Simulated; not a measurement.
# Tl6Yb2, PBE +U: a self-consistent calculation at fixed positions

Program: an electronic-structure code (development build), plane waves with its own PAW datasets. The cell is strained, with displaced atoms. It was generated, and needn't be a real material.

## Input

Lengths are in Å, energies in eV and positions fractional. Keys for the starting density, mixing and convergence are left out.

```yaml
crystal:
  lattice:
    - [4.755348, 0.059896, -4.797537]
    - [0.051202, 4.702265, -0.008693]
    - [4.661851, 0.042509, 4.70404]
  atoms:
    - { symbol: Tl, position: [0.24762, 0.487626, 0.73983] }
    - { symbol: Tl, position: [0.75269, 0.495429, 0.244451] }
    - { symbol: Tl, position: [0.991419, 0.997357, 0.506429] }
    - { symbol: Tl, position: [0.501756, 0.003584, 0.996567] }
    - { symbol: Tl, position: [0.25185, 0.489955, 0.248933] }
    - { symbol: Tl, position: [0.754758, 0.509165, 0.749375] }
    - { symbol: Yb, position: [0.999944, 0.977007, 0.997179] }
    - { symbol: Yb, position: [0.512394, 0.997482, 0.50946] }
kpoints:
  mp_grid: { grid: [3, 4, 3], shift: [0.0, 0.0, 0.0] }
magnetization:
  spin_polarized: true
scf:
  occupations: { method: fermi_dirac }
hamiltonian:
  pseudopotentials: { kind: paw }
  xc: pbe
  hubbard:
    projectors: all-electron-ortho-atomic
    sites: [{ species: Yb, l: f, u_eff: 5.0 }]
basis:
  ecutwfc: 420
```

## Result

- Free energy: -96255.7729 eV per cell, -12031.9716 eV per atom (its zero depends on the PAW datasets)
- Energy extrapolated to zero smearing: -96255.7133 eV per cell
- Valence electrons: 126
- k-points at the start of the run: 19
- Spin: collinear, with every site's spin moment under 0.01 μB

Electrons near each atom are the smooth valence density's integral over a sphere (radii in Å: Tl 1.40, Yb 1.40). The spheres may overlap, only waves up to 11 Å⁻¹ are summed, and the values aren't ionic charges.

| Atom | Electrons |
|---|---|
| Tl 1 | 11.33 |
| Tl 2 | 11.33 |
| Tl 3 | 11.34 |
| Tl 4 | 11.33 |
| Tl 5 | 11.32 |
| Tl 6 | 11.35 |
| Yb 7 | 22.11 |
| Yb 8 | 22.11 |

Long-wave Fourier components of the smooth valence density, as its integral over the cell times exp(-iG·r), in electrons:

| h k l | d, Å | Re | Im |
|---|---|---|---|
| 1 0 0 | 6.754 | 0.61 | 2.45 |
| 0 0 1 | 6.622 | -0.25 | 2.37 |
| 1 0 -1 | 4.750 | 20.6 | -0.85 |
| 1 0 1 | 4.707 | 20.3 | -1.38 |
| 0 1 0 | 4.701 | 20.4 | 2.06 |
| 1 1 0 | 3.892 | -2.09 | 4.78 |
| 0 1 1 | 3.857 | -0.63 | 4.11 |
| 1 -1 0 | 3.826 | 0.92 | -0.74 |
| 0 1 -1 | 3.810 | 0.75 | 0.09 |
| 2 0 0 | 3.377 | 19.4 | -1.38 |
| 1 1 1 | 3.363 | 19.3 | -1.19 |
| 1 1 -1 | 3.347 | 19.5 | 2.15 |
| 1 -1 -1 | 3.336 | 19.2 | -5.08 |
| 0 0 2 | 3.311 | 19.4 | -3.40 |

This state isn't known to be the ground state.
